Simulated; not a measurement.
# W2I2, r2SCAN: a self-consistent calculation at fixed positions

Program: an electronic-structure code (development build), plane waves with its own PAW datasets. The cell is a known structure type with other elements put in, at an estimated volume. It was generated, and needn't be a real material.

## Input

Lengths are in Å, energies in eV and positions fractional. Keys for the starting density, mixing and convergence are left out.

```yaml
crystal:
  lattice:
    - [4.333138, 0.0, 0.0]
    - [2.166569, -6.109138, 0.0]
    - [0.0, 0.0, -4.965802]
  atoms:
    - { symbol: W, position: [0.392, 0.216, 0.75] }
    - { symbol: W, position: [0.608, 0.784, 0.25] }
    - { symbol: I, position: [0.1333, 0.7334, 0.75] }
    - { symbol: I, position: [0.8667, 0.2666, 0.25] }
kpoints:
  mp_grid: { grid: [5, 3, 4], shift: [0.5, 0.0, 0.5] }
magnetization:
  spin_polarized: false
scf:
  occupations: { method: fermi_dirac }
  lower_state_search: "off"
hamiltonian:
  pseudopotentials: { kind: paw }
  xc: r2scan
basis:
  ecutwfc: 500
```

## Result

- Free energy: -35838.5971 eV per cell, -8959.6493 eV per atom (its zero depends on the PAW datasets)
- Energy extrapolated to zero smearing: -35838.4330 eV per cell
- Valence electrons: 62
- k-points at the start of the run: 16
- Spin: not polarised

Electrons near each atom are the smooth valence density's integral over a sphere (radii in Å: W 1.40, I 1.40). The spheres may overlap, only waves up to 11 Å⁻¹ are summed, and the values aren't ionic charges.

| Atom | Electrons |
|---|---|
| W 1 | 11.81 |
| W 2 | 11.81 |
| I 3 | 14.94 |
| I 4 | 14.94 |

Long-wave Fourier components of the smooth valence density, as its integral over the cell times exp(-iG·r), in electrons:

| h k l | d, Å | Re | Im |
|---|---|---|---|
| 0 1 0 | 6.109 | 1.95 | 0.00 |
| 1 0 0 | 4.084 | 1.75 | 0.00 |
| 1 1 0 | 4.084 | 1.76 | 0.00 |
| 0 1 1 | 3.853 | -6.06 | 0.00 |
| 0 1 -1 | 3.853 | 6.06 | 0.00 |
| 1 0 1 | 3.154 | 25.1 | 0.00 |
| 1 0 -1 | 3.154 | -25.1 | 0.00 |
| 1 1 1 | 3.154 | -25.1 | 0.00 |
| 1 1 -1 | 3.154 | 25.1 | 0.00 |
| 0 2 0 | 3.055 | -33.2 | 0.00 |
| 1 2 0 | 2.968 | -9.80 | 0.00 |
| 1 -1 0 | 2.968 | -9.80 | 0.00 |
| 0 2 1 | 2.602 | 8.63 | 0.00 |
| 0 2 -1 | 2.602 | -8.63 | 0.00 |

This state isn't known to be the ground state.
